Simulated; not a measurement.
# Mg2Pd2, a composed functional: a self-consistent calculation at fixed positions

Program: an electronic-structure code (development build), plane waves with its own PAW datasets. The cell is a known structure type with other elements put in, then strained and with its atoms displaced. It was generated, and needn't be a real material.

## Input

Lengths are in Å, energies in eV and positions fractional. Keys for the starting density, mixing and convergence are left out.

```yaml
crystal:
  lattice:
    - [3.693956, -0.004422, 0.001913]
    - [-1.850808, 3.155891, -0.012958]
    - [0.003132, -0.022686, 5.985153]
  atoms:
    - { symbol: Mg, position: [0.322313, 0.652512, 0.00907] }
    - { symbol: Mg, position: [0.679303, 0.3468, 0.501933] }
    - { symbol: Pd, position: [0.342297, 0.661912, 0.378946] }
    - { symbol: Pd, position: [0.66908, 0.344777, 0.884863] }
kpoints:
  mp_grid: { grid: [6, 6, 3], shift: [0.0, 0.5, 0.0] }
magnetization:
  spin_polarized: false
scf:
  occupations: { method: fermi_dirac }
  lower_state_search: "off"
hamiltonian:
  pseudopotentials: { kind: paw }
  xc:
    exchange: { pbe: { weight: 1.0, kappa: 0.7, mu: 0.2276 } }
    correlation: pbe
basis:
  ecutwfc: 420
```

## Result

- Free energy: -17798.1916 eV per cell, -4449.5479 eV per atom (its zero depends on the PAW datasets)
- Energy extrapolated to zero smearing: -17798.1721 eV per cell
- Valence electrons: 56
- k-points at the start of the run: 54
- Spin: not polarised

Electrons near each atom are the smooth valence density's integral over a sphere (radii in Å: Mg 1.40, Pd 1.40). The spheres may overlap, only waves up to 11 Å⁻¹ are summed, and the values aren't ionic charges.

| Atom | Electrons |
|---|---|
| Mg 1 | 10.06 |
| Mg 2 | 9.97 |
| Pd 3 | 17.60 |
| Pd 4 | 17.56 |

Long-wave Fourier components of the smooth valence density, as its integral over the cell times exp(-iG·r), in electrons:

| h k l | d, Å | Re | Im |
|---|---|---|---|
| 0 0 1 | 5.985 | 0.39 | -0.84 |
| 1 -1 0 | 3.191 | -17.8 | 0.21 |
| 1 0 0 | 3.184 | -19.0 | 0.48 |
| 0 1 0 | 3.154 | -21.5 | 0.27 |
| 0 0 2 | 2.993 | 16.1 | 22.2 |
| 1 -1 1 | 2.821 | 13.7 | -2.62 |
| 1 0 -1 | 2.814 | 13.5 | 0.83 |
| 1 -1 -1 | 2.810 | -14.1 | -2.77 |
| 1 0 1 | 2.808 | -12.9 | 2.32 |
| 0 1 -1 | 2.799 | -13.4 | -2.47 |
| 0 1 1 | 2.781 | 12.4 | -2.26 |
| 1 -1 2 | 2.188 | -6.24 | -7.50 |
| 1 0 -2 | 2.184 | -5.23 | 8.96 |
| 0 1 -2 | 2.179 | -7.94 | 8.07 |

This state isn't known to be the ground state.
